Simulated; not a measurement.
# Lu4Ba3O9, PBE: a self-consistent calculation at fixed positions

Program: an electronic-structure code (development build), plane waves with its own PAW datasets. The cell is strained, with displaced atoms. It was generated, and needn't be a real material.

## Input

Lengths are in Å, energies in eV and positions fractional. Keys for the starting density, mixing and convergence are left out.

```yaml
crystal:
  lattice:
    - [2.970701, 5.13794, 0.00202]
    - [-2.963423, 5.133738, -0.006709]
    - [0.009518, -3.427597, 8.082587]
  atoms:
    - { symbol: Lu, position: [0.45126, 0.42947, 0.314831] }
    - { symbol: Ba, position: [0.007588, 0.992689, 0.997836] }
    - { symbol: Lu, position: [0.86293, 0.872508, 0.604192] }
    - { symbol: Ba, position: [0.17844, 0.175785, 0.523696] }
    - { symbol: Lu, position: [0.73899, 0.721315, 0.208227] }
    - { symbol: Lu, position: [0.320547, 0.317935, 0.952059] }
    - { symbol: Ba, position: [0.591723, 0.57898, 0.758299] }
    - { symbol: O, position: [0.148382, 0.033998, 0.781401] }
    - { symbol: O, position: [0.589499, 0.138621, 0.771982] }
    - { symbol: O, position: [0.035292, 0.590938, 0.773135] }
    - { symbol: O, position: [0.115865, 0.595796, 0.425707] }
    - { symbol: O, position: [0.699279, 0.109313, 0.417851] }
    - { symbol: O, position: [0.589047, 0.703336, 0.406423] }
    - { symbol: O, position: [0.04509, 0.470501, 0.103493] }
    - { symbol: O, position: [0.577418, 0.059037, 0.108609] }
    - { symbol: O, position: [0.477692, 0.574418, 0.105532] }
kpoints:
  mp_grid: { grid: [4, 4, 3], shift: [0.5, 0.0, 0.0] }
magnetization:
  spin_polarized: false
scf:
  occupations: { method: fermi_dirac }
  lower_state_search: "off"
hamiltonian:
  pseudopotentials: { kind: paw }
  xc: pbe
basis:
  ecutwfc: 420
```

## Result

- Free energy: -81910.8066 eV per cell, -5119.4254 eV per atom (its zero depends on the PAW datasets)
- Energy extrapolated to zero smearing: -81910.8066 eV per cell
- Valence electrons: 184
- k-points at the start of the run: 24
- Spin: not polarised

Electrons near each atom are the smooth valence density's integral over a sphere (radii in Å: Lu 1.40, Ba 1.40, O 0.95). The spheres may overlap, only waves up to 11 Å⁻¹ are summed, and the values aren't ionic charges.

| Atom | Electrons |
|---|---|
| Lu 1 | 23.53 |
| Ba 2 | 7.52 |
| Lu 3 | 23.29 |
| Ba 4 | 7.43 |
| Lu 5 | 23.67 |
| Lu 6 | 23.54 |
| Ba 7 | 7.40 |
| O 8 | 5.71 |
| O 9 | 5.72 |
| O 10 | 5.71 |
| O 11 | 5.72 |
| O 12 | 5.75 |
| O 13 | 5.76 |
| O 14 | 5.79 |
| O 15 | 5.78 |
| O 16 | 5.83 |

Long-wave Fourier components of the smooth valence density, as its integral over the cell times exp(-iG·r), in electrons:

| h k l | d, Å | Re | Im |
|---|---|---|---|
| 0 0 1 | 8.081 | 2.60 | -15.4 |
| 1 0 0 | 5.032 | -16.5 | 11.2 |
| 1 1 -1 | 5.025 | -11.6 | -9.28 |
| 0 1 0 | 5.021 | -16.1 | 7.30 |
| 0 1 -1 | 4.733 | -22.5 | -50.8 |
| 1 0 -1 | 4.730 | -23.2 | -51.1 |
| 1 1 0 | 4.727 | -22.1 | 48.3 |
| 0 0 2 | 4.040 | -7.46 | -1.02 |
| 1 0 1 | 3.925 | 3.11 | 7.49 |
| 1 1 -2 | 3.920 | 0.60 | -5.45 |
| 0 1 1 | 3.912 | -1.01 | 9.58 |
| 0 1 -2 | 3.531 | -16.7 | 0.85 |
| 1 1 1 | 3.524 | -19.7 | -3.54 |
| 1 0 -2 | 3.524 | -17.3 | 0.40 |

This state isn't known to be the ground state.
